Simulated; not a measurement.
# Ti2Cd2, a composed functional: a self-consistent calculation at fixed positions

Program: an electronic-structure code (development build), plane waves with its own PAW datasets. The cell is strained, with displaced atoms. It was generated, and needn't be a real material.

## Input

Lengths are in Å, energies in eV and positions fractional. Keys for the starting density, mixing and convergence are left out.

```yaml
crystal:
  lattice:
    - [2.884846, 0.027026, 0.039705]
    - [0.027026, 2.971515, 0.019747]
    - [0.122423, 0.060885, 9.037434]
  atoms:
    - { symbol: Ti, position: [0.917595, 0.484353, 0.62943] }
    - { symbol: Ti, position: [0.561131, 0.975408, 0.418452] }
    - { symbol: Cd, position: [0.95283, 0.475955, 0.111029] }
    - { symbol: Cd, position: [0.477228, 0.930498, 0.864047] }
kpoints:
  mp_grid: { grid: [6, 6, 2], shift: [0.0, 0.0, 0.5] }
magnetization:
  spin_polarized: false
scf:
  occupations: { method: fermi_dirac, width: 0.1301 }
  lower_state_search: "off"
hamiltonian:
  pseudopotentials: { kind: paw }
  xc:
    exchange: { pbe: { weight: 1.0, kappa: 0.616, mu: 0.1042 } }
    correlation: pbe
basis:
  ecutwfc: 420
```

## Result

- Free energy: -21240.5247 eV per cell, -5310.1312 eV per atom (its zero depends on the PAW datasets)
- Energy extrapolated to zero smearing: -21240.4322 eV per cell
- Valence electrons: 64
- k-points at the start of the run: 36
- Spin: not polarised

Electrons near each atom are the smooth valence density's integral over a sphere (radii in Å: Ti 1.40, Cd 1.40). The spheres may overlap, only waves up to 11 Å⁻¹ are summed, and the values aren't ionic charges.

| Atom | Electrons |
|---|---|
| Ti 1 | 10.95 |
| Ti 2 | 10.81 |
| Cd 3 | 18.77 |
| Cd 4 | 18.92 |

Long-wave Fourier components of the smooth valence density, as its integral over the cell times exp(-iG·r), in electrons:

| h k l | d, Å | Re | Im |
|---|---|---|---|
| 0 0 1 | 9.034 | 9.50 | 4.79 |
| 0 0 2 | 4.517 | 5.07 | -1.33 |
| 0 0 3 | 3.011 | -12.9 | -6.81 |
| 0 1 0 | 2.971 | -1.20 | 4.04 |
| 1 0 0 | 2.884 | -0.82 | 8.06 |
| 0 1 1 | 2.833 | -7.67 | 10.4 |
| 0 1 -1 | 2.811 | 1.06 | -7.06 |
| 1 0 1 | 2.769 | 4.99 | -12.8 |
| 1 0 -1 | 2.726 | -0.06 | 7.00 |
| 0 1 2 | 2.497 | -7.95 | 32.5 |
| 0 1 -2 | 2.467 | 7.93 | -33.0 |
| 1 0 2 | 2.461 | 6.26 | -30.2 |
| 1 0 -2 | 2.401 | -5.56 | 33.1 |
| 0 0 4 | 2.259 | -28.0 | -0.97 |

This state isn't known to be the ground state.
